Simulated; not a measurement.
# Mn2K6, LDA: a self-consistent calculation at fixed positions

Program: an electronic-structure code (development build), plane waves with its own PAW datasets. The cell is a known structure type with other elements put in, at an estimated volume. It was generated, and needn't be a real material.

## Input

Lengths are in Å, energies in eV and positions fractional. Keys for the starting density, mixing and convergence are left out.

```yaml
crystal:
  lattice:
    - [2.97546974, 5.15366017, 0.0]
    - [-2.97546974, 5.15366017, 0.0]
    - [0.0, 0.0, 10.53117904]
  atoms:
    - { symbol: Mn, position: [0.3333, 0.3334, 0.25], spin: 4.5, spin_axis: [0.0, 0.0, 1.0] }
    - { symbol: Mn, position: [0.6666, 0.6667, 0.75], spin: -4.5, spin_axis: [0.0, 0.0, 1.0] }
    - { symbol: K, position: [0.0, 0.0, 0.25] }
    - { symbol: K, position: [0.0, 0.0, 0.75] }
    - { symbol: K, position: [0.3333, 0.3334, 0.583] }
    - { symbol: K, position: [0.6666, 0.6667, 0.083] }
    - { symbol: K, position: [0.3333, 0.3334, 0.917] }
    - { symbol: K, position: [0.6667, 0.6667, 0.417] }
kpoints:
  mp_grid: { grid: [4, 4, 2], shift: [0.0, 0.0, 0.5] }
magnetization:
  noncollinear: true
  spin_orbit: false
scf:
  occupations: { method: methfessel_paxton, width: 0.2383 }
hamiltonian:
  pseudopotentials: { kind: paw }
  xc: lda
basis:
  ecutwfc: 420
```

## Result

- Free energy: -16653.0293 eV per cell, -2081.6287 eV per atom (its zero depends on the PAW datasets)
- Energy extrapolated to zero smearing: -16653.0250 eV per cell
- Valence electrons: 84
- k-points at the start of the run: 16
- Spin: spinor wavefunctions
- Total spin moment of the cell: about (0.0, 0.0, -8.9) μB

Electrons near each atom are the smooth valence density's integral over a sphere (radii in Å: Mn 1.40, K 1.40). The spheres may overlap, only waves up to 11 Å⁻¹ are summed, and the values aren't ionic charges. The spin moments are the program's own, under a smooth weight round each atom that overlaps its neighbours', so an atom can show some of a neighbour's spin and they needn't add up to the total.

| Atom | Electrons | Spin moment (x, y, z), μB |
|---|---|---|
| Mn 1 | 13.80 | 0.00, 0.00, -3.86 |
| Mn 2 | 13.80 | 0.00, 0.00, -3.86 |
| K 3 | 7.85 | 0.00, 0.00, 0.00 |
| K 4 | 7.85 | 0.00, 0.00, 0.00 |
| K 5 | 7.84 | 0.00, 0.00, 0.01 |
| K 6 | 7.84 | 0.00, 0.00, 0.01 |
| K 7 | 7.84 | 0.00, 0.00, 0.01 |
| K 8 | 7.84 | 0.00, 0.00, 0.01 |

Long-wave Fourier components of the smooth valence density, as its integral over the cell times exp(-iG·r), in electrons:

| h k l | d, Å | Re | Im |
|---|---|---|---|
| 0 0 2 | 5.266 | -26.1 | 0.00 |
| 0 1 0 | 5.154 | -13.0 | 0.01 |
| 1 0 0 | 5.154 | -13.0 | -0.01 |
| 1 1 0 | 5.154 | -13.0 | 0.00 |
| 0 1 1 | 4.629 | -10.3 | 0.00 |
| 0 1 -1 | 4.629 | 10.3 | 0.00 |
| 1 0 1 | 4.629 | -10.3 | -0.01 |
| 1 0 -1 | 4.629 | 10.3 | 0.00 |
| 1 1 1 | 4.629 | 10.3 | 0.00 |
| 1 1 -1 | 4.629 | -10.3 | 0.00 |
| 0 1 2 | 3.683 | -6.15 | 0.00 |
| 0 1 -2 | 3.683 | -6.15 | 0.00 |
| 1 0 2 | 3.683 | -6.15 | 0.01 |
| 1 0 -2 | 3.683 | -6.15 | 0.00 |

This state isn't known to be the ground state.
